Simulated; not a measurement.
# As6Be3, r2SCAN: a self-consistent calculation at fixed positions

Program: an electronic-structure code (development build), plane waves with its own PAW datasets. The cell is a known structure type with other elements put in, at an estimated volume. It was generated, and needn't be a real material.

## Input

Lengths are in Å, energies in eV and positions fractional. Keys for the starting density, mixing and convergence are left out.

```yaml
crystal:
  lattice:
    - [2.880347, 4.988902, 0.0]
    - [-2.880347, 4.988902, 0.0]
    - [0.0, 0.0, 6.305887]
  atoms:
    - { symbol: As, position: [0.4164, 0.8507, 0.21312] }
    - { symbol: As, position: [0.7329, 0.4164, 0.54645] }
    - { symbol: As, position: [0.8507, 0.7329, 0.87979] }
    - { symbol: As, position: [0.2671, 0.1493, 0.78688] }
    - { symbol: As, position: [0.1493, 0.5836, 0.45355] }
    - { symbol: As, position: [0.5836, 0.2671, 0.12021] }
    - { symbol: Be, position: [0.47, 0.53, 0.3333] }
    - { symbol: Be, position: [0.0, 0.47, 0.66663] }
    - { symbol: Be, position: [0.53, 0.0, 0.99997] }
kpoints:
  mp_grid: { grid: [4, 4, 3], shift: [0.0, 0.0, 0.5] }
magnetization:
  spin_polarized: false
scf:
  occupations: { method: fermi_dirac }
  lower_state_search: "off"
hamiltonian:
  pseudopotentials: { kind: paw }
  xc: r2scan
basis:
  ecutwfc: 500
```

## Result

- Free energy: -29455.3294 eV per cell, -3272.8144 eV per atom (its zero depends on the PAW datasets)
- Energy extrapolated to zero smearing: -29455.2749 eV per cell
- Valence electrons: 96
- k-points at the start of the run: 10
- Spin: not polarised

Electrons near each atom are the smooth valence density's integral over a sphere (radii in Å: As 1.40, Be 1.31). The spheres may overlap, only waves up to 11 Å⁻¹ are summed, and the values aren't ionic charges.

| Atom | Electrons |
|---|---|
| As 1 | 14.21 |
| As 2 | 14.21 |
| As 3 | 14.21 |
| As 4 | 14.21 |
| As 5 | 14.21 |
| As 6 | 14.21 |
| Be 7 | 4.21 |
| Be 8 | 4.21 |
| Be 9 | 4.21 |

Long-wave Fourier components of the smooth valence density, as its integral over the cell times exp(-iG·r), in electrons:

| h k l | d, Å | Re | Im |
|---|---|---|---|
| 0 1 0 | 4.989 | -11.0 | 0.00 |
| 1 0 0 | 4.989 | -11.0 | 0.00 |
| 1 1 0 | 4.989 | -11.0 | 0.00 |
| 0 1 1 | 3.913 | 28.8 | 0.00 |
| 0 1 -1 | 3.913 | 16.7 | 0.00 |
| 1 0 1 | 3.913 | -14.4 | 24.9 |
| 1 0 -1 | 3.913 | -8.33 | -14.4 |
| 1 1 1 | 3.913 | -8.33 | -14.4 |
| 1 1 -1 | 3.913 | -14.4 | 24.9 |
| 1 2 0 | 2.880 | -12.0 | -22.6 |
| 1 -1 0 | 2.880 | -12.0 | -22.6 |
| 2 1 0 | 2.880 | -12.0 | 22.6 |
| 0 1 2 | 2.665 | -39.0 | 0.00 |
| 0 1 -2 | 2.665 | -5.09 | 0.00 |

This state isn't known to be the ground state.
